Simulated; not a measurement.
# Y3Br3Mg2, r2SCAN: a self-consistent calculation at fixed positions

Program: an electronic-structure code (development build), plane waves with its own PAW datasets. The cell is a crystal's, with a point defect. It was generated, and needn't be a real material.

## Input

Lengths are in Å, energies in eV and positions fractional. Keys for the starting density, mixing and convergence are left out.

```yaml
crystal:
  lattice:
    - [4.012226, 6.987584, 0.011766]
    - [-4.029216, 6.997393, 0.028715]
    - [-0.009155, 0.012624, 4.347164]
  atoms:
    - { symbol: "Y", position: [0.58015, 0.413527, 0.498861] }
    - { symbol: "Y", position: [0.404161, 0.996365, 0.490139] }
    - { symbol: "Y", position: [0.990427, 0.609824, 0.473793] }
    - { symbol: Br, position: [0.315918, 0.341397, 0.945618] }
    - { symbol: Br, position: [0.667153, 0.660885, 0.013145] }
    - { symbol: Br, position: [0.003633, 0.992759, 0.506293] }
    - { symbol: Mg, position: [0.763183, 0.989388, 0.98507] }
    - { symbol: Mg, position: [0.988096, 0.254201, 0.978861] }
kpoints:
  mp_grid: { grid: [3, 3, 4], shift: [0.0, 0.5, 0.0] }
magnetization:
  spin_polarized: false
scf:
  occupations: { method: fermi_dirac }
  lower_state_search: "off"
hamiltonian:
  pseudopotentials: { kind: paw }
  xc: r2scan
basis:
  ecutwfc: 500
```

## Result

- Free energy: -23813.2188 eV per cell, -2976.6523 eV per atom (its zero depends on the PAW datasets)
- Energy extrapolated to zero smearing: -23813.0818 eV per cell
- Valence electrons: 74
- k-points at the start of the run: 19
- Spin: not polarised

Electrons near each atom are the smooth valence density's integral over a sphere (radii in Å: Y 1.40, Br 1.40, Mg 1.40). The spheres may overlap, only waves up to 11 Å⁻¹ are summed, and the values aren't ionic charges.

| Atom | Electrons |
|---|---|
| Y 1 | 8.70 |
| Y 2 | 8.70 |
| Y 3 | 8.73 |
| Br 4 | 6.09 |
| Br 5 | 6.10 |
| Br 6 | 6.10 |
| Mg 7 | 8.81 |
| Mg 8 | 8.79 |

Long-wave Fourier components of the smooth valence density, as its integral over the cell times exp(-iG·r), in electrons:

| h k l | d, Å | Re | Im |
|---|---|---|---|
| 1 1 0 | 6.992 | -5.19 | 0.30 |
| 0 1 0 | 6.978 | 2.78 | -6.96 |
| 1 0 0 | 6.964 | 4.11 | 9.26 |
| 0 0 1 | 4.347 | -1.13 | 1.49 |
| 1 2 0 | 4.037 | -5.34 | -6.05 |
| 2 1 0 | 4.029 | -4.08 | 6.79 |
| 1 -1 0 | 4.021 | 5.51 | 1.68 |
| 1 1 1 | 3.701 | -3.97 | 0.17 |
| 0 1 1 | 3.701 | 6.40 | -7.18 |
| 1 0 -1 | 3.689 | 4.87 | 8.19 |
| 1 0 1 | 3.686 | 5.97 | 8.58 |
| 1 1 -1 | 3.682 | -2.47 | -1.38 |
| 0 1 -1 | 3.679 | 0.43 | -8.62 |
| 2 2 0 | 3.496 | -5.08 | -0.25 |

This state isn't known to be the ground state.
